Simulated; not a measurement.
# CuCd2P2O8, r2SCAN: a self-consistent calculation at fixed positions

Program: an electronic-structure code (development build), plane waves with its own PAW datasets. The cell is strained, with displaced atoms. It was generated, and needn't be a real material.

## Input

Lengths are in Å, energies in eV and positions fractional. Keys for the starting density, mixing and convergence are left out.

```yaml
crystal:
  lattice:
    - [4.709591, -0.013965, -0.032238]
    - [1.864833, 5.101866, -0.03518]
    - [0.373667, 1.70917, 6.313074]
  atoms:
    - { symbol: Cu, position: [0.997075, 0.003094, 0.007341] }
    - { symbol: Cd, position: [0.27986, 0.300209, 0.31574] }
    - { symbol: Cd, position: [0.68085, 0.700382, 0.690824] }
    - { symbol: P, position: [0.373526, 0.32027, 0.783964] }
    - { symbol: P, position: [0.630775, 0.697516, 0.220671] }
    - { symbol: O, position: [0.78575, 0.404085, 0.324538] }
    - { symbol: O, position: [0.19531, 0.612216, 0.652577] }
    - { symbol: O, position: [0.299451, 0.688304, 0.171891] }
    - { symbol: O, position: [0.705484, 0.305061, 0.840466] }
    - { symbol: O, position: [0.253167, 0.234524, 0.01355] }
    - { symbol: O, position: [0.778865, 0.776016, 0.015754] }
    - { symbol: O, position: [0.382482, 0.144358, 0.651515] }
    - { symbol: O, position: [0.601399, 0.869258, 0.341164] }
kpoints:
  mp_grid: { grid: [4, 4, 3], shift: [0.5, 0.5, 0.5] }
magnetization:
  spin_polarized: false
scf:
  occupations: { method: fermi_dirac }
  lower_state_search: "off"
hamiltonian:
  pseudopotentials: { kind: paw }
  xc: r2scan
basis:
  ecutwfc: 500
```

## Result

- Free energy: -29236.0515 eV per cell, -2248.9270 eV per atom (its zero depends on the PAW datasets)
- Energy extrapolated to zero smearing: -29235.9860 eV per cell
- Valence electrons: 117
- k-points at the start of the run: 24
- Spin: not polarised

Electrons near each atom are the smooth valence density's integral over a sphere (radii in Å: Cu 1.40, Cd 1.40, P 1.39, O 0.95). The spheres may overlap, only waves up to 11 Å⁻¹ are summed, and the values aren't ionic charges.

| Atom | Electrons |
|---|---|
| Cu 1 | 19.28 |
| Cd 2 | 18.86 |
| Cd 3 | 18.71 |
| P 4 | 9.79 |
| P 5 | 11.03 |
| O 6 | 5.97 |
| O 7 | 5.87 |
| O 8 | 5.91 |
| O 9 | 5.95 |
| O 10 | 5.92 |
| O 11 | 6.01 |
| O 12 | 6.06 |
| O 13 | 6.19 |

Long-wave Fourier components of the smooth valence density, as the integral over the cell of the density times exp(-iG·r), in electrons:

| h k l | d, Å | Re | Im |
|---|---|---|---|
| 0 0 1 | 6.323 | 10.2 | -2.46 |
| 0 1 0 | 4.936 | -0.02 | -0.15 |
| 0 1 1 | 4.491 | 6.05 | -1.17 |
| 1 0 0 | 4.424 | -4.71 | -1.14 |
| 1 1 0 | 4.048 | -17.4 | -1.61 |
| 1 1 1 | 3.712 | 27.1 | 3.58 |
| 1 0 -1 | 3.699 | 38.5 | 5.53 |
| 1 0 1 | 3.555 | 2.82 | -0.84 |
| 0 1 -1 | 3.481 | 31.4 | 0.14 |
| 1 1 -1 | 3.170 | 18.4 | -0.30 |
| 0 0 2 | 3.162 | -11.2 | -2.58 |
| 0 1 2 | 3.041 | 50.5 | -2.92 |
| 1 -1 0 | 2.849 | 36.9 | 2.78 |
| 1 -1 -1 | 2.787 | 5.14 | -0.31 |

This state isn't known to be the ground state.
